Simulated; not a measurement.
# Ni3LaTl2, a composed functional: a self-consistent calculation at fixed positions

Program: an electronic-structure code (development build), plane waves with its own PAW datasets. The cell is a known structure type with other elements put in, then strained and with its atoms displaced. It was generated, and needn't be a real material.

## Input

Lengths are in Å, energies in eV and positions fractional. Keys for the starting density, mixing and convergence are left out.

```yaml
crystal:
  lattice:
    - [4.652251, -0.004346, 0.03755]
    - [-2.329889, 3.896732, -0.022202]
    - [0.060253, -0.006349, 7.437218]
  atoms:
    - { symbol: Ni, position: [0.403002, 0.745689, 0.673503] }
    - { symbol: Ni, position: [0.658436, 0.241064, 0.344733] }
    - { symbol: Ni, position: [0.978928, 0.055173, 0.499812] }
    - { symbol: La, position: [0.960072, 0.9625, 0.993481] }
    - { symbol: Tl, position: [0.322331, 0.65188, 0.2222] }
    - { symbol: Tl, position: [0.66678, 0.392435, 0.721901] }
kpoints:
  mp_grid: { grid: [5, 5, 3], shift: [0.5, 0.5, 0.0] }
magnetization:
  spin_polarized: false
scf:
  occupations: { method: fermi_dirac }
  lower_state_search: "off"
hamiltonian:
  pseudopotentials: { kind: paw }
  xc: { exchange: r2scan, correlation: pbe }
basis:
  ecutwfc: 500
```

## Result

- Free energy: -46709.3940 eV per cell, -7784.8990 eV per atom (its zero depends on the PAW datasets)
- Energy extrapolated to zero smearing: -46709.2972 eV per cell
- Valence electrons: 91
- k-points at the start of the run: 38
- Spin: not polarised

Electrons near each atom are the smooth valence density's integral over a sphere (radii in Å: Ni 1.38, La 1.40, Tl 1.40). The spheres may overlap, only waves up to 11 Å⁻¹ are summed, and the values aren't ionic charges.

| Atom | Electrons |
|---|---|
| Ni 1 | 17.41 |
| Ni 2 | 17.40 |
| Ni 3 | 17.21 |
| La 4 | 8.18 |
| Tl 5 | 11.45 |
| Tl 6 | 11.47 |

Long-wave Fourier components of the smooth valence density, as its integral over the cell times exp(-iG·r), in electrons:

| h k l | d, Å | Re | Im |
|---|---|---|---|
| 0 0 1 | 7.436 | -25.6 | 1.35 |
| 1 -1 0 | 3.997 | -7.90 | 11.4 |
| 1 0 0 | 3.990 | -8.43 | 7.29 |
| 0 1 0 | 3.894 | 8.35 | -2.10 |
| 0 0 2 | 3.718 | -9.77 | -3.71 |
| 1 -1 1 | 3.543 | 0.48 | 0.60 |
| 1 0 1 | 3.535 | 3.89 | -10.6 |
| 1 -1 -1 | 3.499 | 4.38 | -11.8 |
| 1 0 -1 | 3.497 | -3.16 | -1.85 |
| 0 1 -1 | 3.453 | 4.76 | 11.9 |
| 0 1 1 | 3.448 | -22.7 | 7.03 |
| 1 -1 2 | 2.743 | 41.5 | -0.09 |
| 1 0 2 | 2.738 | 13.9 | 7.37 |
| 1 0 -2 | 2.703 | 46.2 | -1.59 |

This state isn't known to be the ground state.
